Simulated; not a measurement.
# CeIn3Nd2Pb6, PBE: a self-consistent calculation at fixed positions

Program: an electronic-structure code (development build), plane waves with its own PAW datasets. The cell is a stack of two films. It was generated, and needn't be a real material.

## Input

Lengths are in Å, energies in eV and positions fractional. Keys for the starting density, mixing and convergence are left out.

```yaml
crystal:
  lattice:
    - [4.774652, -0.067844, 0.090427]
    - [-0.067844, 4.679303, -0.010296]
    - [0.290927, -0.033124, 15.351733]
  atoms:
    - { symbol: Ce, position: [0.776223, 0.416231, 0.085978] }
    - { symbol: In, position: [0.297801, 0.373544, 0.233866] }
    - { symbol: In, position: [0.3298, 0.899421, 0.056448] }
    - { symbol: In, position: [0.749476, 0.974967, 0.23381] }
    - { symbol: Nd, position: [0.626573, 0.266789, 0.387356] }
    - { symbol: Nd, position: [0.705116, 0.199257, 0.726595] }
    - { symbol: Pb, position: [0.082426, 0.329196, 0.549275] }
    - { symbol: Pb, position: [0.154876, 0.275332, 0.898195] }
    - { symbol: Pb, position: [0.113631, 0.758942, 0.409164] }
    - { symbol: Pb, position: [0.152637, 0.749635, 0.727603] }
    - { symbol: Pb, position: [0.619893, 0.711835, 0.581526] }
    - { symbol: Pb, position: [0.632396, 0.690983, 0.897347] }
kpoints:
  mp_grid: { grid: [4, 4, 2], shift: [0.5, 0.5, 0.0] }
magnetization:
  spin_polarized: false
scf:
  occupations: { method: fermi_dirac }
  lower_state_search: "off"
hamiltonian:
  pseudopotentials: { kind: paw }
  xc: pbe
basis:
  ecutwfc: 420
```

## Result

- Free energy: -109467.7964 eV per cell, -9122.3164 eV per atom (its zero depends on the PAW datasets)
- Energy extrapolated to zero smearing: -109467.0508 eV per cell
- Valence electrons: 163
- k-points at the start of the run: 16
- Spin: not polarised

Electrons near each atom are the smooth valence density's integral over a sphere (radii in Å: Ce 1.40, In 1.40, Nd 1.40, Pb 1.40). The spheres may overlap, only waves up to 11 Å⁻¹ are summed, and the values aren't ionic charges.

| Atom | Electrons |
|---|---|
| Ce 1 | 9.35 |
| In 2 | 11.51 |
| In 3 | 11.47 |
| In 4 | 11.56 |
| Nd 5 | 11.63 |
| Nd 6 | 11.58 |
| Pb 7 | 12.14 |
| Pb 8 | 12.07 |
| Pb 9 | 12.11 |
| Pb 10 | 12.12 |
| Pb 11 | 12.13 |
| Pb 12 | 12.10 |

Long-wave Fourier components of the smooth valence density, as its integral over the cell times exp(-iG·r), in electrons:

| h k l | d, Å | Re | Im |
|---|---|---|---|
| 0 0 1 | 15.343 | -4.31 | 2.26 |
| 0 0 2 | 7.672 | -2.24 | 1.09 |
| 0 0 3 | 5.114 | -0.25 | 3.75 |
| 1 0 0 | 4.771 | -1.96 | 1.41 |
| 0 1 0 | 4.678 | -5.96 | -1.24 |
| 1 0 1 | 4.605 | -8.65 | 2.34 |
| 1 0 -1 | 4.508 | -8.38 | -9.24 |
| 0 1 -1 | 4.479 | 13.7 | 4.47 |
| 0 1 1 | 4.470 | -4.51 | -5.24 |
| 1 0 2 | 4.122 | 6.08 | -4.28 |
| 0 1 -2 | 4.000 | -11.7 | 8.60 |
| 0 1 2 | 3.988 | -5.21 | 5.12 |
| 1 0 -2 | 3.984 | -2.13 | -8.75 |
| 0 0 4 | 3.836 | -1.70 | 5.14 |

This state isn't known to be the ground state.
